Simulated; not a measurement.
# PaNa3F8, r2SCAN: a self-consistent calculation at fixed positions

Program: an electronic-structure code (development build), plane waves with its own PAW datasets. The cell is disordered. It was generated, and needn't be a real material.

## Input

Lengths are in Å, energies in eV and positions fractional. Keys for the starting density, mixing and convergence are left out.

```yaml
crystal:
  lattice:
    - [4.745121, -0.492128, -0.093424]
    - [0.651337, 6.211167, 0.073085]
    - [-0.856586, -0.202465, 5.770222]
  atoms:
    - { symbol: Pa, position: [0.289975, 0.073152, 0.419671] }
    - { symbol: Na, position: [0.489905, 0.571614, 0.369061] }
    - { symbol: Na, position: [0.861157, 0.865044, 0.751332] }
    - { symbol: F, position: [0.907673, 0.819281, 0.165862] }
    - { symbol: F, position: [0.690329, 0.406379, 0.049856] }
    - { symbol: F, position: [0.956541, 0.423314, 0.453335] }
    - { symbol: F, position: [0.463847, 0.969808, 0.941248] }
    - { symbol: F, position: [0.719887, 0.136679, 0.08866] }
    - { symbol: F, position: [0.26083, 0.787303, 0.051037] }
    - { symbol: F, position: [0.605285, 0.680005, 0.005124] }
    - { symbol: F, position: [0.027908, 0.384647, 0.183628] }
    - { symbol: Na, position: [0.219177, 0.444766, 0.837739] }
kpoints:
  mp_grid: { grid: [4, 3, 3], shift: [0.0, 0.0, 0.0] }
magnetization:
  spin_polarized: false
scf:
  occupations: { method: gaussian, width: 0.024 }
  lower_state_search: "off"
hamiltonian:
  pseudopotentials: { kind: paw }
  xc: r2scan
basis:
  ecutwfc: 500
```

## Result

- Free energy: -24583.7205 eV per cell, -2048.6434 eV per atom (its zero depends on the PAW datasets)
- Energy extrapolated to zero smearing: -24583.7178 eV per cell
- Valence electrons: 96
- k-points at the start of the run: 19
- Spin: not polarised

Electrons near each atom are the smooth valence density's integral over a sphere (radii in Å: Pa 1.40, Na 1.40, F 0.96). The spheres may overlap, only waves up to 11 Å⁻¹ are summed, and the values aren't ionic charges.

| Atom | Electrons |
|---|---|
| Pa 1 | 9.47 |
| Na 2 | 8.30 |
| Na 3 | 8.31 |
| F 4 | 6.67 |
| F 5 | 6.64 |
| F 6 | 6.72 |
| F 7 | 6.69 |
| F 8 | 6.64 |
| F 9 | 6.72 |
| F 10 | 6.67 |
| F 11 | 6.78 |
| Na 12 | 8.30 |

Long-wave Fourier components of the smooth valence density, as its integral over the cell times exp(-iG·r), in electrons:

| h k l | d, Å | Re | Im |
|---|---|---|---|
| 0 1 0 | 6.241 | -4.97 | 6.18 |
| 0 0 1 | 5.756 | 21.3 | -14.7 |
| 1 0 0 | 4.709 | -0.38 | 2.49 |
| 0 1 -1 | 4.315 | 6.95 | 3.00 |
| 0 1 1 | 4.152 | -1.26 | 14.1 |
| 1 0 -1 | 3.973 | -10.1 | 9.32 |
| 1 -1 0 | 3.768 | -1.63 | 6.10 |
| 1 1 0 | 3.749 | -5.18 | -4.27 |
| 1 0 1 | 3.386 | -3.99 | 7.48 |
| 1 1 -1 | 3.386 | 18.5 | 13.2 |
| 1 -1 -1 | 3.318 | -4.25 | -2.07 |
| 0 2 0 | 3.120 | 10.0 | 16.1 |
| 1 -1 1 | 3.010 | -12.5 | 8.83 |
| 1 1 1 | 2.943 | -7.82 | -2.51 |

This state isn't known to be the ground state.
